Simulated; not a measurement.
# CoLiSiPdMn3N, LDA: a self-consistent calculation at fixed positions

Program: an electronic-structure code (development build), plane waves with its own PAW datasets. The cell is a stack of two films. It was generated, and needn't be a real material.

## Input

Lengths are in Å, energies in eV and positions fractional. Keys for the starting density, mixing and convergence are left out.

```yaml
crystal:
  lattice:
    - [4.076955, 0.006423, -0.008254]
    - [-1.037899, -3.784218, -0.012133]
    - [-0.017161, 0.031721, 8.454548]
  atoms:
    - { symbol: Co, position: [0.327643, 0.17109, 0.06058] }
    - { symbol: Li, position: [0.994508, 0.496823, 0.274099] }
    - { symbol: Si, position: [0.696683, 0.860608, 0.198394] }
    - { symbol: Pd, position: [0.032639, 0.95963, 0.816202] }
    - { symbol: Mn, position: [0.481634, 0.374791, 0.799657] }
    - { symbol: Mn, position: [0.616274, 0.993409, 0.58987] }
    - { symbol: Mn, position: [0.049553, 0.4626, 0.581209] }
    - { symbol: "N", position: [0.543264, 0.440058, 0.578274] }
kpoints:
  mp_grid: { grid: [5, 5, 2], shift: [0.5, 0.0, 0.0] }
magnetization:
  spin_polarized: false
scf:
  occupations: { method: fermi_dirac }
  lower_state_search: "off"
hamiltonian:
  pseudopotentials: { kind: paw }
  xc: lda
total_charge: -2
basis:
  ecutwfc: 420
```

## Result

- Free energy: -24589.2103 eV per cell, -3073.6513 eV per atom (its zero depends on the PAW datasets)
- Energy extrapolated to zero smearing: -24588.9999 eV per cell
- Valence electrons: 94
- k-points at the start of the run: 26
- Spin: not polarised

Electrons near each atom are the smooth valence density's integral over a sphere (radii in Å: Co 1.39, Li 1.40, Si 1.40, Pd 1.40, Mn 1.40, N 1.02). The spheres may overlap, only waves up to 11 Å⁻¹ are summed, and the values aren't ionic charges.

| Atom | Electrons |
|---|---|
| Co 1 | 16.64 |
| Li 2 | 3.06 |
| Si 3 | 3.18 |
| Pd 4 | 17.70 |
| Mn 5 | 15.33 |
| Mn 6 | 15.23 |
| Mn 7 | 15.00 |
| N 8 | 5.02 |

Long-wave Fourier components of the smooth valence density, as its integral over the cell times exp(-iG·r), in electrons:

| h k l | d, Å | Re | Im |
|---|---|---|---|
| 0 0 1 | 8.454 | -1.57 | 33.8 |
| 0 0 2 | 4.227 | 1.00 | -17.8 |
| 1 0 0 | 3.930 | -4.71 | -9.45 |
| 0 1 0 | 3.783 | 7.27 | -19.6 |
| 1 0 -1 | 3.572 | -1.79 | -17.4 |
| 1 0 1 | 3.556 | -5.97 | -15.6 |
| 0 1 -1 | 3.462 | 9.19 | -10.2 |
| 0 1 1 | 3.443 | 15.2 | -7.02 |
| 1 -1 0 | 3.181 | 11.0 | -10.9 |
| 1 -1 1 | 2.978 | 27.2 | -13.7 |
| 1 -1 -1 | 2.975 | 23.1 | -31.3 |
| 1 0 -2 | 2.887 | -4.40 | -12.5 |
| 1 0 2 | 2.870 | -5.18 | 3.71 |
| 0 1 -2 | 2.829 | 9.06 | -6.69 |

This state isn't known to be the ground state.
